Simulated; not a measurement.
# Si4Hf4Pt4, PBE: a self-consistent calculation at fixed positions

Program: an electronic-structure code (development build), plane waves with its own PAW datasets. The cell is strained, with displaced atoms. It was generated, and needn't be a real material.

## Input

Lengths are in Å, energies in eV and positions fractional. Keys for the starting density, mixing and convergence are left out.

```yaml
crystal:
  lattice:
    - [6.28504, 0.003824, -0.072487]
    - [0.002268, 3.767385, 0.038806]
    - [-0.08308, 0.075013, 7.19104]
  atoms:
    - { symbol: Si, position: [0.763353, 0.267483, 0.626921] }
    - { symbol: Si, position: [0.74079, 0.770887, 0.120175] }
    - { symbol: Si, position: [0.253281, 0.254489, 0.869255] }
    - { symbol: Si, position: [0.241091, 0.740632, 0.37846] }
    - { symbol: Hf, position: [0.014487, 0.237225, 0.178722] }
    - { symbol: Hf, position: [0.49098, 0.764613, 0.683887] }
    - { symbol: Hf, position: [0.524266, 0.266576, 0.319277] }
    - { symbol: Hf, position: [0.974923, 0.720552, 0.81634] }
    - { symbol: Pt, position: [0.152693, 0.253065, 0.563947] }
    - { symbol: Pt, position: [0.351001, 0.759626, 0.050554] }
    - { symbol: Pt, position: [0.648354, 0.23658, 0.933328] }
    - { symbol: Pt, position: [0.854218, 0.741696, 0.439199] }
kpoints:
  mp_grid: { grid: [3, 5, 3], shift: [0.5, 0.5, 0.0] }
magnetization:
  spin_polarized: false
scf:
  occupations: { method: fermi_dirac }
  lower_state_search: "off"
hamiltonian:
  pseudopotentials: { kind: paw }
  xc: pbe
basis:
  ecutwfc: 420
```

## Result

- Free energy: -115530.4871 eV per cell, -9627.5406 eV per atom (its zero depends on the PAW datasets)
- Energy extrapolated to zero smearing: -115530.4570 eV per cell
- Valence electrons: 192
- k-points at the start of the run: 23
- Spin: not polarised

Electrons near each atom are the smooth valence density's integral over a sphere (radii in Å: Si 1.40, Hf 1.40, Pt 1.40). The spheres may overlap, only waves up to 11 Å⁻¹ are summed, and the values aren't ionic charges.

| Atom | Electrons |
|---|---|
| Si 1 | 4.52 |
| Si 2 | 4.47 |
| Si 3 | 4.52 |
| Si 4 | 4.31 |
| Hf 5 | 24.33 |
| Hf 6 | 24.38 |
| Hf 7 | 24.30 |
| Hf 8 | 24.43 |
| Pt 9 | 17.62 |
| Pt 10 | 17.55 |
| Pt 11 | 17.66 |
| Pt 12 | 17.59 |

Long-wave Fourier components of the smooth valence density, as the integral over the cell of the density times exp(-iG·r), in electrons:

| h k l | d, Å | Re | Im |
|---|---|---|---|
| 0 0 1 | 7.188 | 0.52 | 2.59 |
| 1 0 0 | 6.284 | 0.02 | 3.32 |
| 1 0 -1 | 4.786 | 3.89 | 0.60 |
| 1 0 1 | 4.678 | 3.54 | -1.42 |
| 0 1 0 | 3.767 | -1.50 | -0.23 |
| 0 0 2 | 3.594 | -14.4 | 1.24 |
| 0 1 1 | 3.365 | -43.5 | -0.97 |
| 0 1 -1 | 3.308 | 47.4 | 1.17 |
| 1 1 0 | 3.233 | -3.98 | -1.22 |
| 1 -1 0 | 3.228 | -2.44 | -0.69 |
| 1 0 -2 | 3.151 | 26.1 | -1.00 |
| 2 0 0 | 3.142 | 51.2 | -0.79 |
| 1 0 2 | 3.089 | -25.9 | -5.11 |
| 1 -1 -1 | 2.978 | -26.1 | 7.23 |

This state isn't known to be the ground state.
